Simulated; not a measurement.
# Ir2P4, PBEsol: a self-consistent calculation at fixed positions

Program: an electronic-structure code (development build), plane waves with its own PAW datasets. The cell is a known structure type with other elements put in, then strained and with its atoms displaced. It was generated, and needn't be a real material.

## Input

Lengths are in Å, energies in eV and positions fractional. Keys for the starting density, mixing and convergence are left out.

```yaml
crystal:
  lattice:
    - [5.480936, -0.107023, -0.034589]
    - [-0.107023, 5.667899, -0.06636]
    - [-0.024471, -0.046949, 3.90723]
  atoms:
    - { symbol: Ir, position: [0.022893, 0.973928, 0.033638] }
    - { symbol: Ir, position: [0.470581, 0.518849, 0.566002] }
    - { symbol: P, position: [0.293931, 0.286542, 0.90227] }
    - { symbol: P, position: [0.151622, 0.823916, 0.49766] }
    - { symbol: P, position: [0.601642, 0.739915, 0.030322] }
    - { symbol: P, position: [0.823171, 0.205546, 0.526243] }
kpoints:
  mp_grid: { grid: [4, 3, 5], shift: [0.5, 0.0, 0.0] }
magnetization:
  spin_polarized: false
scf:
  occupations: { method: gaussian, width: 0.075 }
  lower_state_search: "off"
hamiltonian:
  pseudopotentials: { kind: paw }
  xc: pbesol
basis:
  ecutwfc: 420
```

## Result

- Free energy: -26556.3316 eV per cell, -4426.0553 eV per atom (its zero depends on the PAW datasets)
- Energy extrapolated to zero smearing: -26556.3250 eV per cell
- Valence electrons: 54
- k-points at the start of the run: 30
- Spin: not polarised

Electrons near each atom are the smooth valence density's integral over a sphere (radii in Å: Ir 1.40, P 1.39). The spheres may overlap, only waves up to 11 Å⁻¹ are summed, and the values aren't ionic charges.

| Atom | Electrons |
|---|---|
| Ir 1 | 16.26 |
| Ir 2 | 16.23 |
| P 3 | 4.81 |
| P 4 | 4.84 |
| P 5 | 4.43 |
| P 6 | 4.16 |

Long-wave Fourier components of the smooth valence density, as its integral over the cell times exp(-iG·r), in electrons:

| h k l | d, Å | Re | Im |
|---|---|---|---|
| 0 1 0 | 5.663 | 1.48 | 3.91 |
| 1 0 0 | 5.478 | -0.06 | -5.68 |
| 1 -1 0 | 4.016 | 24.8 | 1.36 |
| 0 0 1 | 3.906 | 0.29 | 3.77 |
| 1 1 0 | 3.864 | 25.6 | 0.06 |
| 0 1 -1 | 3.252 | 16.4 | 7.81 |
| 1 0 -1 | 3.200 | 14.3 | 6.08 |
| 0 1 1 | 3.180 | 19.3 | -5.58 |
| 1 0 1 | 3.161 | 17.0 | -6.48 |
| 0 2 0 | 2.832 | 13.1 | 1.72 |
| 1 -1 1 | 2.810 | 2.57 | -1.76 |
| 1 -1 -1 | 2.790 | 5.90 | -6.22 |
| 1 1 -1 | 2.783 | -2.92 | -2.42 |
| 2 0 0 | 2.739 | 15.0 | -0.08 |

This state isn't known to be the ground state.
